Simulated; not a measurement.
# La4Mg2Pb2, a composed functional: a self-consistent calculation at fixed positions

Program: an electronic-structure code (development build), plane waves with its own PAW datasets. The cell is a known structure type with other elements put in, then strained and with its atoms displaced. It was generated, and needn't be a real material.

## Input

Lengths are in Å, energies in eV and positions fractional. Keys for the starting density, mixing and convergence are left out.

```yaml
crystal:
  lattice:
    - [5.583783, 0.058006, -0.020347]
    - [-2.741657, 4.830618, 0.06818]
    - [-0.040499, 0.133318, 10.899199]
  atoms:
    - { symbol: La, position: [0.311914, 0.663316, 0.578693] }
    - { symbol: La, position: [0.697202, 0.345285, 0.086997] }
    - { symbol: La, position: [0.338763, 0.672126, 0.917331] }
    - { symbol: La, position: [0.634227, 0.324998, 0.424054] }
    - { symbol: Mg, position: [0.988882, 0.992247, 0.251698] }
    - { symbol: Mg, position: [0.994032, 0.998736, 0.750454] }
    - { symbol: Pb, position: [0.332417, 0.657236, 0.248937] }
    - { symbol: Pb, position: [0.661093, 0.31927, 0.749276] }
kpoints:
  mp_grid: { grid: [2, 3, 1], shift: [0, 0, 0] }
magnetization:
  spin_polarized: false
scf:
  occupations: { method: fermi_dirac }
hamiltonian:
  pseudopotentials: { kind: paw }
  xc:
    exchange: pbe
    correlation: pbe
    exx: { coeff: 0.452, omega: 0.295 }
basis:
  ecutwfc: 420
```

## Result

The hybrid ran on the mesh above. Its free energy and density were then corrected to a 4×4×2 mesh, by adding the change that a PBE run showed between the two meshes.

- Free energy: -52708.7721 eV per cell, -6588.5965 eV per atom (its zero depends on the PAW datasets)
- Valence electrons: 92
- k-points at the start of the run: 4
- Spin: not polarised

Electrons near each atom are the smooth valence density's integral over a sphere (radii in Å: La 1.40, Mg 1.40, Pb 1.40). The spheres may overlap, only waves up to 11 Å⁻¹ are summed, and the values aren't ionic charges.

| Atom | Electrons |
|---|---|
| La 1 | 8.11 |
| La 2 | 8.10 |
| La 3 | 8.11 |
| La 4 | 8.12 |
| Mg 5 | 8.73 |
| Mg 6 | 8.73 |
| Pb 7 | 12.05 |
| Pb 8 | 12.05 |

Long-wave Fourier components of the smooth valence density, as its integral over the cell times exp(-iG·r), in electrons:

| h k l | d, Å | Re | Im |
|---|---|---|---|
| 0 0 1 | 10.897 | -0.51 | -0.08 |
| 0 0 2 | 5.448 | -24.3 | -0.37 |
| 1 0 0 | 4.885 | -7.52 | 0.11 |
| 0 1 0 | 4.858 | -7.64 | -0.15 |
| 1 -1 0 | 4.798 | -8.06 | 0.54 |
| 0 1 1 | 4.477 | 7.11 | 2.26 |
| 1 0 1 | 4.466 | -5.25 | 1.23 |
| 1 0 -1 | 4.448 | 7.58 | 1.49 |
| 1 -1 -1 | 4.421 | -7.74 | 2.63 |
| 0 1 -1 | 4.397 | -7.69 | -0.74 |
| 1 -1 1 | 4.361 | 6.33 | 0.01 |
| 0 1 2 | 3.670 | -12.1 | 1.48 |
| 1 0 2 | 3.647 | -10.2 | -2.77 |
| 1 -1 -2 | 3.634 | -11.5 | -2.87 |

This state isn't known to be the ground state.
